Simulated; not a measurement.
# FeCl4, PBE0: a self-consistent calculation at fixed positions

Program: an electronic-structure code (development build), plane waves with its own PAW datasets. The cell is a known structure type with other elements put in, at an estimated volume. It was generated, and needn't be a real material.

## Input

Lengths are in Å, energies in eV and positions fractional. Keys for the starting density, mixing and convergence are left out.

```yaml
crystal:
  lattice:
    - [0.0, 4.912358, 0.0]
    - [4.912358, 0.0, 0.0]
    - [2.456179, 2.456179, -4.809259]
  atoms:
    - { symbol: Fe, position: [0.0, 0.0, 0.0], spin: 4.0 }
    - { symbol: Cl, position: [0.237, 0.237, 0.526] }
    - { symbol: Cl, position: [0.763, 0.763, 0.474] }
    - { symbol: Cl, position: [0.5, 0.0, 0.0] }
    - { symbol: Cl, position: [0.0, 0.5, 0.0] }
kpoints:
  mp_grid: { grid: [3, 3, 2], shift: [0, 0, 0] }
magnetization:
  spin_polarized: true
scf:
  occupations: { method: fermi_dirac }
hamiltonian:
  pseudopotentials: { kind: paw }
  xc: pbe0
basis:
  ecutwfc: 420
```

## Result

The hybrid ran on the mesh above. Its free energy and density were then corrected to a 4×4×4 mesh, by adding the change that a PBE run showed between the two meshes.

- Free energy: -8802.6396 eV per cell, -1760.5279 eV per atom (its zero depends on the PAW datasets)
- Valence electrons: 44
- Spin: collinear
- Total spin moment of the cell: about 6.2 μB

Electrons near each atom are the smooth valence density's integral over a sphere (radii in Å: Fe 1.40, Cl 1.28). The spheres may overlap, only waves up to 11 Å⁻¹ are summed, and the values aren't ionic charges. The spin moments are the program's own, from other spheres that don't overlap.

| Atom | Electrons | Spin moment, μB |
|---|---|---|
| Fe 1 | 15.07 | 4.07 |
| Cl 2 | 6.10 | 0.41 |
| Cl 3 | 6.10 | 0.41 |
| Cl 4 | 6.19 | 0.30 |
| Cl 5 | 6.19 | 0.30 |

Long-wave Fourier components of the smooth valence density, as its integral over the cell times exp(-iG·r), in electrons:

| h k l | d, Å | Re | Im |
|---|---|---|---|
| 0 0 1 | 4.809 | 13.5 | 0.00 |
| 0 1 0 | 4.375 | 13.8 | 0.00 |
| 0 1 1 | 4.375 | 13.8 | 0.00 |
| 1 0 0 | 4.375 | 13.8 | 0.00 |
| 1 0 1 | 4.375 | 13.8 | 0.00 |
| 1 1 1 | 3.474 | 11.9 | 0.00 |
| 1 -1 0 | 3.474 | 11.8 | 0.00 |
| 1 1 0 | 2.816 | -1.86 | 0.00 |
| 1 1 2 | 2.816 | -1.90 | 0.00 |
| 1 -1 1 | 2.816 | -1.70 | 0.00 |
| 1 -1 -1 | 2.816 | -1.70 | 0.00 |
| 0 1 2 | 2.685 | 8.80 | 0.00 |
| 0 1 -1 | 2.685 | 8.81 | 0.00 |
| 1 0 2 | 2.685 | 8.80 | 0.00 |

This state isn't known to be the ground state.
